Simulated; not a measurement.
# Pt10Hf6, PBEsol: a self-consistent calculation at fixed positions

Program: an electronic-structure code (development build), plane waves with its own PAW datasets. The cell is a known structure type with other elements put in, then strained and with its atoms displaced. It was generated, and needn't be a real material.

## Input

Lengths are in Å, energies in eV and positions fractional. Keys for the starting density, mixing and convergence are left out.

```yaml
crystal:
  lattice:
    - [5.795554, -0.010133, 0.013416]
    - [-0.019486, 10.958623, 0.004465]
    - [0.010218, 0.001768, 4.35079]
  atoms:
    - { symbol: Pt, position: [0.289968, 0.388407, 0.498945] }
    - { symbol: Pt, position: [0.689445, 0.622447, 0.490771] }
    - { symbol: Pt, position: [0.799106, 0.117218, 0.49379] }
    - { symbol: Pt, position: [0.186031, 0.883805, 0.496826] }
    - { symbol: Hf, position: [0.011673, 0.997729, 0.01357] }
    - { symbol: Hf, position: [0.505296, 0.501396, 0.995273] }
    - { symbol: Hf, position: [0.352019, 0.132093, 0.510043] }
    - { symbol: Hf, position: [0.645631, 0.863457, 0.486342] }
    - { symbol: Hf, position: [0.856655, 0.373594, 0.481871] }
    - { symbol: Hf, position: [0.144367, 0.632898, 0.499786] }
    - { symbol: Pt, position: [0.997056, 0.499427, 0.000939] }
    - { symbol: Pt, position: [0.49762, 0.0006, 0.973246] }
    - { symbol: Pt, position: [0.126736, 0.217246, 0.997184] }
    - { symbol: Pt, position: [0.875214, 0.773726, 0.020567] }
    - { symbol: Pt, position: [0.624628, 0.264282, 0.999705] }
    - { symbol: Pt, position: [0.371215, 0.728926, 0.021435] }
kpoints:
  mp_grid: { grid: [3, 2, 4], shift: [0.5, 0.5, 0.5] }
magnetization:
  spin_polarized: false
scf:
  occupations: { method: fermi_dirac }
  lower_state_search: "off"
hamiltonian:
  pseudopotentials: { kind: paw }
  xc: pbesol
basis:
  ecutwfc: 420
```

## Result

- Free energy: -217440.3672 eV per cell, -13590.0230 eV per atom (its zero depends on the PAW datasets)
- Energy extrapolated to zero smearing: -217440.2202 eV per cell
- Valence electrons: 336
- k-points at the start of the run: 12
- Spin: not polarised

Electrons near each atom are the smooth valence density's integral over a sphere (radii in Å: Pt 1.40, Hf 1.40). The spheres may overlap, only waves up to 11 Å⁻¹ are summed, and the values aren't ionic charges.

| Atom | Electrons |
|---|---|
| Pt 1 | 17.16 |
| Pt 2 | 17.19 |
| Pt 3 | 17.13 |
| Pt 4 | 17.18 |
| Hf 5 | 24.31 |
| Hf 6 | 24.16 |
| Hf 7 | 24.16 |
| Hf 8 | 24.13 |
| Hf 9 | 24.14 |
| Hf 10 | 24.13 |
| Pt 11 | 17.17 |
| Pt 12 | 17.15 |
| Pt 13 | 17.12 |
| Pt 14 | 17.12 |
| Pt 15 | 17.02 |
| Pt 16 | 17.09 |

Long-wave Fourier components of the smooth valence density, as its integral over the cell times exp(-iG·r), in electrons:

| h k l | d, Å | Re | Im |
|---|---|---|---|
| 0 1 0 | 10.959 | 1.25 | 2.49 |
| 1 0 0 | 5.795 | 1.93 | -1.70 |
| 0 2 0 | 5.479 | 15.7 | -2.94 |
| 1 -1 0 | 5.131 | -0.62 | -2.50 |
| 1 1 0 | 5.116 | -2.57 | -2.63 |
| 0 0 1 | 4.351 | -14.1 | -6.96 |
| 0 1 1 | 4.045 | 7.10 | 0.02 |
| 0 1 -1 | 4.043 | -2.45 | -2.87 |
| 1 -2 0 | 3.989 | 26.7 | -6.23 |
| 1 2 0 | 3.974 | -22.2 | 1.31 |
| 0 3 0 | 3.653 | -6.62 | -4.07 |
| 1 0 1 | 3.487 | 3.42 | -5.77 |
| 1 0 -1 | 3.472 | -5.97 | 4.67 |
| 0 2 1 | 3.409 | 21.3 | 2.10 |

This state isn't known to be the ground state.
